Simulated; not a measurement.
# P8Cu4, PBE: a self-consistent calculation at fixed positions

Program: an electronic-structure code (development build), plane waves with its own PAW datasets. The cell is strained, with displaced atoms. It was generated, and needn't be a real material.

## Input

Lengths are in Å, energies in eV and positions fractional. Keys for the starting density, mixing and convergence are left out.

```yaml
crystal:
  lattice:
    - [5.676404, -0.057182, -0.041031]
    - [-0.047376, 4.810578, 0.012477]
    - [2.788592, -0.010564, 7.012818]
  atoms:
    - { symbol: P, position: [0.824909, 0.121794, 0.581056] }
    - { symbol: P, position: [0.674914, 0.606125, 0.918316] }
    - { symbol: P, position: [0.180917, 0.885336, 0.411728] }
    - { symbol: P, position: [0.321611, 0.380491, 0.092032] }
    - { symbol: Cu, position: [0.725584, 0.470312, 0.423456] }
    - { symbol: Cu, position: [0.766477, 0.952686, 0.084887] }
    - { symbol: Cu, position: [0.271521, 0.556914, 0.588419] }
    - { symbol: Cu, position: [0.222026, 0.034268, 0.920159] }
    - { symbol: P, position: [0.546805, 0.780158, 0.697904] }
    - { symbol: P, position: [0.943167, 0.287464, 0.802209] }
    - { symbol: P, position: [0.44433, 0.219481, 0.30508] }
    - { symbol: P, position: [0.043049, 0.729895, 0.196882] }
kpoints:
  mp_grid: { grid: [4, 4, 3], shift: [0.0, 0.5, 0.0] }
magnetization:
  spin_polarized: false
scf:
  occupations: { method: fermi_dirac, width: 0.0382 }
  lower_state_search: "off"
hamiltonian:
  pseudopotentials: { kind: paw }
  xc: pbe
basis:
  ecutwfc: 420
```

## Result

- Free energy: -32547.4559 eV per cell, -2712.2880 eV per atom (its zero depends on the PAW datasets)
- Energy extrapolated to zero smearing: -32547.4559 eV per cell
- Valence electrons: 116
- k-points at the start of the run: 24
- Spin: not polarised

Electrons near each atom are the smooth valence density's integral over a sphere (radii in Å: P 1.39, Cu 1.40). The spheres may overlap, only waves up to 11 Å⁻¹ are summed, and the values aren't ionic charges.

| Atom | Electrons |
|---|---|
| P 1 | 4.94 |
| P 2 | 5.00 |
| P 3 | 5.04 |
| P 4 | 4.96 |
| Cu 5 | 18.82 |
| Cu 6 | 18.79 |
| Cu 7 | 18.84 |
| Cu 8 | 18.75 |
| P 9 | 4.91 |
| P 10 | 4.96 |
| P 11 | 5.01 |
| P 12 | 4.89 |

Long-wave Fourier components of the smooth valence density, as its integral over the cell times exp(-iG·r), in electrons:

| h k l | d, Å | Re | Im |
|---|---|---|---|
| 0 0 1 | 7.033 | -0.07 | 0.32 |
| 1 0 0 | 5.289 | -0.20 | 0.14 |
| 1 0 1 | 5.237 | 30.6 | -0.07 |
| 0 1 0 | 4.810 | 0.15 | 3.88 |
| 0 1 1 | 3.979 | 46.2 | -2.27 |
| 0 1 -1 | 3.961 | 46.7 | 0.28 |
| 1 0 -1 | 3.640 | -16.3 | -0.91 |
| 1 -1 0 | 3.595 | 9.47 | -0.81 |
| 1 0 2 | 3.590 | -0.02 | 2.23 |
| 1 -1 1 | 3.572 | 7.07 | -2.09 |
| 1 1 0 | 3.523 | 10.4 | -1.56 |
| 0 0 2 | 3.516 | 28.7 | -1.66 |
| 1 1 1 | 3.514 | -6.84 | 3.74 |
| 1 -1 -1 | 2.926 | 23.4 | 2.54 |

This state isn't known to be the ground state.
